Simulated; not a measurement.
# Ni3Sn, a composed functional: a self-consistent calculation at fixed positions

Program: an electronic-structure code (development build), plane waves with its own PAW datasets. The cell is a known structure type with other elements put in, then strained and with its atoms displaced. It was generated, and needn't be a real material.

## Input

Lengths are in Å, energies in eV and positions fractional. Keys for the starting density, mixing and convergence are left out.

```yaml
crystal:
  lattice:
    - [-0.030922, 2.838622, 2.790096]
    - [3.127818, -0.160013, 2.919188]
    - [3.09421, 2.934105, -0.126405]
  atoms:
    - { symbol: Ni, position: [0.257895, 0.226182, 0.238806] }
    - { symbol: Ni, position: [0.728114, 0.750665, 0.734301] }
    - { symbol: Ni, position: [0.941749, 0.03608, 0.943787] }
    - { symbol: Sn, position: [0.526424, 0.471958, 0.543063] }
kpoints:
  mp_grid: { grid: [5, 5, 5], shift: [0.0, 0.0, 0.5] }
magnetization:
  spin_polarized: false
scf:
  occupations: { method: gaussian, width: 0.0893 }
  lower_state_search: "off"
hamiltonian:
  pseudopotentials: { kind: paw }
  xc:
    exchange: { pbe: { weight: 1.0, kappa: 0.581, mu: 0.173 } }
    correlation: lyp
basis:
  ecutwfc: 420
```

## Result

- Free energy: -23432.5203 eV per cell, -5858.1301 eV per atom (its zero depends on the PAW datasets)
- Energy extrapolated to zero smearing: -23432.5141 eV per cell
- Valence electrons: 68
- k-points at the start of the run: 63
- Spin: not polarised

Electrons near each atom are the smooth valence density's integral over a sphere (radii in Å: Ni 1.38, Sn 1.40). The spheres may overlap, only waves up to 11 Å⁻¹ are summed, and the values aren't ionic charges.

| Atom | Electrons |
|---|---|
| Ni 1 | 17.80 |
| Ni 2 | 17.87 |
| Ni 3 | 17.79 |
| Sn 4 | 12.66 |

Long-wave Fourier components of the smooth valence density, as its integral over the cell times exp(-iG·r), in electrons:

| h k l | d, Å | Re | Im |
|---|---|---|---|
| 0 1 0 | 3.591 | 7.38 | -4.80 |
| 0 0 1 | 3.541 | 4.38 | 7.53 |
| 1 0 0 | 3.379 | 1.89 | 6.54 |
| 1 1 1 | 3.335 | 4.91 | 9.25 |
| 0 1 1 | 3.126 | -5.24 | -3.42 |
| 1 0 1 | 2.958 | -9.28 | 2.08 |
| 1 1 0 | 2.910 | -5.46 | -1.20 |
| 1 -1 0 | 2.171 | 36.8 | 3.69 |
| 0 1 -1 | 2.170 | 36.8 | -3.92 |
| 1 0 -1 | 2.130 | 38.6 | -0.17 |
| 1 2 1 | 2.129 | 37.5 | 8.39 |
| 1 1 2 | 2.126 | 33.2 | 11.6 |
| 2 1 1 | 1.990 | 31.6 | 10.8 |
| 0 2 1 | 1.890 | 2.46 | -2.02 |

This state isn't known to be the ground state.
